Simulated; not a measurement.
# BaY2MnO5, PBE +U: a self-consistent calculation at fixed positions

Program: an electronic-structure code (development build), plane waves with its own PAW datasets. The cell is a known structure type with other elements put in, at an estimated volume. It was generated, and needn't be a real material.

## Input

Lengths are in Å, energies in eV and positions fractional. Keys for the starting density, mixing and convergence are left out.

```yaml
crystal:
  lattice:
    - [0.0, 5.88618, 0.0]
    - [3.842722, 0.0, 0.0]
    - [1.921361, 2.94309, -5.784518]
  atoms:
    - { symbol: Ba, position: [0.5, 0.0, 0.0] }
    - { symbol: "Y", position: [0.2027, 0.2027, 0.5946] }
    - { symbol: "Y", position: [0.7973, 0.7973, 0.4054] }
    - { symbol: Mn, position: [0.0, 0.5, 0.0] }
    - { symbol: O, position: [0.3895, 0.6487, 0.7026] }
    - { symbol: O, position: [0.9079, 0.6487, 0.7026] }
    - { symbol: O, position: [0.6105, 0.3513, 0.2974] }
    - { symbol: O, position: [0.0921, 0.3513, 0.2974] }
    - { symbol: O, position: [0.0, 0.0, 0.0] }
kpoints:
  mp_grid: { grid: [4, 5, 3], shift: [0.5, 0.0, 0.5] }
magnetization:
  spin_polarized: true
scf:
  occupations: { method: fermi_dirac }
hamiltonian:
  pseudopotentials: { kind: paw }
  xc: pbe
  hubbard:
    projectors: all-electron-ortho-atomic
    sites: [{ species: Mn, l: d, u_eff: 5.17 }]
    double_counting: amf
basis:
  ecutwfc: 420
```

## Result

- Free energy: -20398.8991 eV per cell, -2266.5443 eV per atom (its zero depends on the PAW datasets)
- Energy extrapolated to zero smearing: -20398.8991 eV per cell
- Valence electrons: 77
- k-points at the start of the run: 30 (the crystal's symmetry wasn't imposed)
- Spin: collinear
- Total spin moment of the cell: about 1.0 μB

Electrons near each atom are the smooth valence density's integral over a sphere (radii in Å: Ba 1.40, Y 1.40, Mn 1.40, O 0.95). The spheres may overlap, only waves up to 11 Å⁻¹ are summed, and the values aren't ionic charges. The spin moments are the program's own, from other spheres that don't overlap.

| Atom | Electrons | Spin moment, μB |
|---|---|---|
| Ba 1 | 7.35 | 0.00 |
| Y 2 | 8.94 | 0.00 |
| Y 3 | 8.94 | 0.00 |
| Mn 4 | 14.83 | 0.75 |
| O 5 | 5.65 | 0.01 |
| O 6 | 5.65 | 0.00 |
| O 7 | 5.65 | 0.01 |
| O 8 | 5.65 | 0.00 |
| O 9 | 5.81 | 0.04 |

Eigenvalues of the Hubbard occupation matrices (spin up; spin down):

- Mn 4 3d: 0.08 0.15 0.97 0.98 0.99; 0.06 0.09 0.17 0.97 0.98

Long-wave Fourier components of the smooth valence density, as its integral over the cell times exp(-iG·r), in electrons:

| h k l | d, Å | Re | Im |
|---|---|---|---|
| 0 0 1 | 5.785 | 5.24 | 0.00 |
| 1 0 0 | 5.246 | 17.5 | 0.00 |
| 1 0 1 | 5.246 | 17.5 | 0.00 |
| 0 1 0 | 3.647 | -10.1 | 0.00 |
| 0 1 1 | 3.647 | -10.1 | 0.00 |
| 1 0 2 | 3.226 | 1.70 | 0.00 |
| 1 0 -1 | 3.226 | 1.69 | 0.00 |
| 1 1 1 | 3.218 | 0.50 | 0.00 |
| 1 -1 0 | 3.218 | 0.52 | 0.00 |
| 2 0 1 | 2.943 | 10.4 | 0.00 |
| 0 0 2 | 2.892 | 6.82 | 0.00 |
| 1 1 0 | 2.812 | -16.5 | 0.00 |
| 1 1 2 | 2.812 | -16.5 | 0.00 |
| 1 -1 1 | 2.812 | -16.5 | 0.00 |

This state isn't known to be the ground state.
